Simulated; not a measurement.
# Ga2Se4Tl2, r2SCAN: a self-consistent calculation at fixed positions

Program: an electronic-structure code (development build), plane waves with its own PAW datasets. The cell is a known structure type with other elements put in, at an estimated volume, with no exact symmetry. It was generated, and needn't be a real material.

## Input

Lengths are in Å, energies in eV and positions fractional. Keys for the starting density, mixing and convergence are left out.

```yaml
crystal:
  lattice:
    - [0.10464997, -0.03986617, 6.7593344]
    - [4.29038184, -4.16417043, 3.46838644]
    - [4.05490037, 4.03333893, -3.33989595]
  atoms:
    - { symbol: Ga, position: [0.762552, 0.494124, 0.507892] }
    - { symbol: Ga, position: [0.25624, 0.498831, 0.501479] }
    - { symbol: Se, position: [0.680623, 0.49561, 0.845233] }
    - { symbol: Se, position: [0.172378, 0.155193, 0.502586] }
    - { symbol: Se, position: [0.319119, 0.507314, 0.157711] }
    - { symbol: Se, position: [0.828951, 0.835845, 0.499958] }
    - { symbol: Tl, position: [0.238654, 0.009553, 0.992631] }
    - { symbol: Tl, position: [0.75856, 0.995787, 0.998159] }
kpoints:
  mp_grid: { grid: [4, 3, 3], shift: [0.5, 0.0, 0.5] }
magnetization:
  spin_polarized: false
scf:
  occupations: { method: fermi_dirac, width: 0.1376 }
  lower_state_search: "off"
hamiltonian:
  pseudopotentials: { kind: paw }
  xc: r2scan
basis:
  ecutwfc: 500
```

## Result

- Free energy: -52414.7813 eV per cell, -6551.8477 eV per atom (its zero depends on the PAW datasets)
- Energy extrapolated to zero smearing: -52414.7788 eV per cell
- Valence electrons: 116
- k-points at the start of the run: 18
- Spin: not polarised

Electrons near each atom are the smooth valence density's integral over a sphere (radii in Å: Ga 1.40, Se 1.40, Tl 1.40). The spheres may overlap, only waves up to 11 Å⁻¹ are summed, and the values aren't ionic charges.

| Atom | Electrons |
|---|---|
| Ga 1 | 11.77 |
| Ga 2 | 11.76 |
| Se 3 | 14.94 |
| Se 4 | 14.93 |
| Se 5 | 14.93 |
| Se 6 | 14.93 |
| Tl 7 | 11.15 |
| Tl 8 | 11.14 |

Long-wave Fourier components of the smooth valence density, as its integral over the cell times exp(-iG·r), in electrons:

| h k l | d, Å | Re | Im |
|---|---|---|---|
| 0 1 0 | 5.924 | -14.8 | -0.17 |
| 0 0 1 | 5.741 | -14.3 | 1.35 |
| 1 1 0 | 5.330 | -0.68 | -0.43 |
| 1 1 -1 | 5.231 | -0.47 | 0.43 |
| 1 0 0 | 5.174 | 3.12 | -0.08 |
| 1 0 -1 | 5.173 | 2.04 | 0.07 |
| 0 1 1 | 4.170 | 11.7 | 0.04 |
| 0 1 -1 | 4.077 | 9.53 | -0.27 |
| 2 1 -1 | 3.378 | 12.5 | 2.40 |
| 1 2 0 | 3.333 | -35.1 | -1.00 |
| 1 2 -1 | 3.284 | 33.5 | 1.34 |
| 1 1 1 | 3.252 | 35.2 | -0.24 |
| 1 -1 -1 | 3.241 | -33.8 | 0.29 |
| 1 -1 0 | 3.219 | 32.5 | -0.56 |

This state isn't known to be the ground state.
